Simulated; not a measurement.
# Mg2S2O8, a composed functional: a self-consistent calculation at fixed positions

Program: an electronic-structure code (development build), plane waves with its own PAW datasets. The cell is strained, with displaced atoms. It was generated, and needn't be a real material.

## Input

Lengths are in Å, energies in eV and positions fractional. Keys for the starting density, mixing and convergence are left out.

```yaml
crystal:
  lattice:
    - [2.574735, 4.034747, 0.00725]
    - [2.597068, -4.049409, -0.020475]
    - [0.016604, -0.022852, -6.580747]
  atoms:
    - { symbol: Mg, position: [0.011401, 0.00451, 0.993744] }
    - { symbol: Mg, position: [0.012086, 0.993957, 0.498618] }
    - { symbol: S, position: [0.377871, 0.644308, 0.752372] }
    - { symbol: S, position: [0.634123, 0.374533, 0.243245] }
    - { symbol: O, position: [0.239172, 0.739168, 0.93799] }
    - { symbol: O, position: [0.752436, 0.254224, 0.453821] }
    - { symbol: O, position: [0.742997, 0.269332, 0.054467] }
    - { symbol: O, position: [0.256483, 0.712836, 0.544613] }
    - { symbol: O, position: [0.751861, 0.793927, 0.748654] }
    - { symbol: O, position: [0.279948, 0.22746, 0.258921] }
    - { symbol: O, position: [0.767899, 0.713919, 0.248496] }
    - { symbol: O, position: [0.224052, 0.252553, 0.740953] }
kpoints:
  mp_grid: { grid: [4, 4, 3], shift: [0.5, 0.5, 0.5] }
magnetization:
  spin_polarized: false
scf:
  occupations: { method: fermi_dirac, width: 0.1045 }
  lower_state_search: "off"
hamiltonian:
  pseudopotentials: { kind: paw }
  xc: { exchange: rpbe, correlation: lda }
basis:
  ecutwfc: 420
```

## Result

- Free energy: -10339.0464 eV per cell, -861.5872 eV per atom (its zero depends on the PAW datasets)
- Energy extrapolated to zero smearing: -10339.0464 eV per cell
- Valence electrons: 80
- k-points at the start of the run: 24
- Spin: not polarised

Electrons near each atom are the smooth valence density's integral over a sphere (radii in Å: Mg 1.40, S 1.32, O 0.95). The spheres may overlap, only waves up to 11 Å⁻¹ are summed, and the values aren't ionic charges.

| Atom | Electrons |
|---|---|
| Mg 1 | 9.40 |
| Mg 2 | 9.48 |
| S 3 | 7.87 |
| S 4 | 8.82 |
| O 5 | 5.86 |
| O 6 | 5.74 |
| O 7 | 5.91 |
| O 8 | 5.83 |
| O 9 | 5.84 |
| O 10 | 5.94 |
| O 11 | 6.01 |
| O 12 | 5.78 |

Long-wave Fourier components of the smooth valence density, as the integral over the cell of the density times exp(-iG·r), in electrons:

| h k l | d, Å | Re | Im |
|---|---|---|---|
| 0 0 1 | 6.581 | -0.78 | 0.49 |
| 0 1 0 | 4.367 | 9.92 | -0.21 |
| 1 0 0 | 4.346 | 11.6 | -0.83 |
| 1 -1 0 | 4.042 | 14.3 | -1.88 |
| 0 1 1 | 3.652 | -10.4 | 2.07 |
| 1 0 1 | 3.627 | 10.7 | 2.20 |
| 0 1 -1 | 3.626 | 10.7 | -1.87 |
| 1 0 -1 | 3.625 | -10.4 | -0.71 |
| 1 -1 -1 | 3.455 | 11.0 | -1.83 |
| 1 -1 1 | 3.434 | -11.6 | -1.24 |
| 0 0 2 | 3.290 | 5.60 | 0.82 |
| 0 1 2 | 2.638 | 12.4 | 1.20 |
| 1 0 2 | 2.624 | 16.6 | -0.01 |
| 1 0 -2 | 2.623 | 13.8 | -1.98 |

This state isn't known to be the ground state.
